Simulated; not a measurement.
# Pd2Ag2Ge2, PBE: a self-consistent calculation at fixed positions

Program: an electronic-structure code (development build), plane waves with its own PAW datasets. The cell is a known structure type with other elements put in, then strained and with its atoms displaced. It was generated, and needn't be a real material.

## Input

Lengths are in Å, energies in eV and positions fractional. Keys for the starting density, mixing and convergence are left out.

```yaml
crystal:
  lattice:
    - [-2.147544, 3.426489, 3.629687]
    - [4.128356, -0.063623, -0.035214]
    - [2.041947, 3.555698, -3.814034]
  atoms:
    - { symbol: Pd, position: [0.019083, 0.334964, 0.405878] }
    - { symbol: Pd, position: [0.587916, 0.326559, 0.993543] }
    - { symbol: Ag, position: [0.189255, 0.688907, 0.792337] }
    - { symbol: Ag, position: [0.639194, 0.684983, 0.341328] }
    - { symbol: Ge, position: [0.172164, 0.970795, 0.199926] }
    - { symbol: Ge, position: [0.762767, 0.946185, 0.817296] }
kpoints:
  mp_grid: { grid: [4, 5, 4], shift: [0.0, 0.5, 0.0] }
magnetization:
  spin_polarized: false
scf:
  occupations: { method: fermi_dirac }
  lower_state_search: "off"
hamiltonian:
  pseudopotentials: { kind: paw }
  xc: pbe
basis:
  ecutwfc: 420
```

## Result

- Free energy: -37716.7671 eV per cell, -6286.1278 eV per atom (its zero depends on the PAW datasets)
- Energy extrapolated to zero smearing: -37716.7255 eV per cell
- Valence electrons: 102
- k-points at the start of the run: 42
- Spin: not polarised

Electrons near each atom are the smooth valence density's integral over a sphere (radii in Å: Pd 1.40, Ag 1.40, Ge 1.40). The spheres may overlap, only waves up to 11 Å⁻¹ are summed, and the values aren't ionic charges.

| Atom | Electrons |
|---|---|
| Pd 1 | 17.44 |
| Pd 2 | 17.52 |
| Ag 3 | 17.95 |
| Ag 4 | 18.05 |
| Ge 5 | 13.12 |
| Ge 6 | 13.11 |

Long-wave Fourier components of the smooth valence density, as its integral over the cell times exp(-iG·r), in electrons:

| h k l | d, Å | Re | Im |
|---|---|---|---|
| 0 0 1 | 5.214 | 6.69 | -6.41 |
| 1 0 0 | 4.946 | 4.34 | 4.91 |
| 1 0 -1 | 3.700 | -16.4 | -0.66 |
| 1 -1 -1 | 3.632 | 2.97 | -3.33 |
| 1 -1 0 | 3.601 | 0.66 | 2.55 |
| 0 1 0 | 3.577 | -3.39 | 8.44 |
| 0 1 1 | 3.504 | -0.50 | -1.48 |
| 1 0 1 | 3.486 | -11.5 | 1.27 |
| 0 0 2 | 2.607 | -13.3 | 27.7 |
| 1 -1 -2 | 2.599 | 20.2 | -7.85 |
| 0 1 -1 | 2.595 | 14.0 | -4.62 |
| 2 -1 -1 | 2.566 | 16.6 | -5.13 |
| 1 -1 1 | 2.565 | -10.7 | -35.3 |
| 2 -1 0 | 2.517 | -23.9 | 31.6 |

This state isn't known to be the ground state.
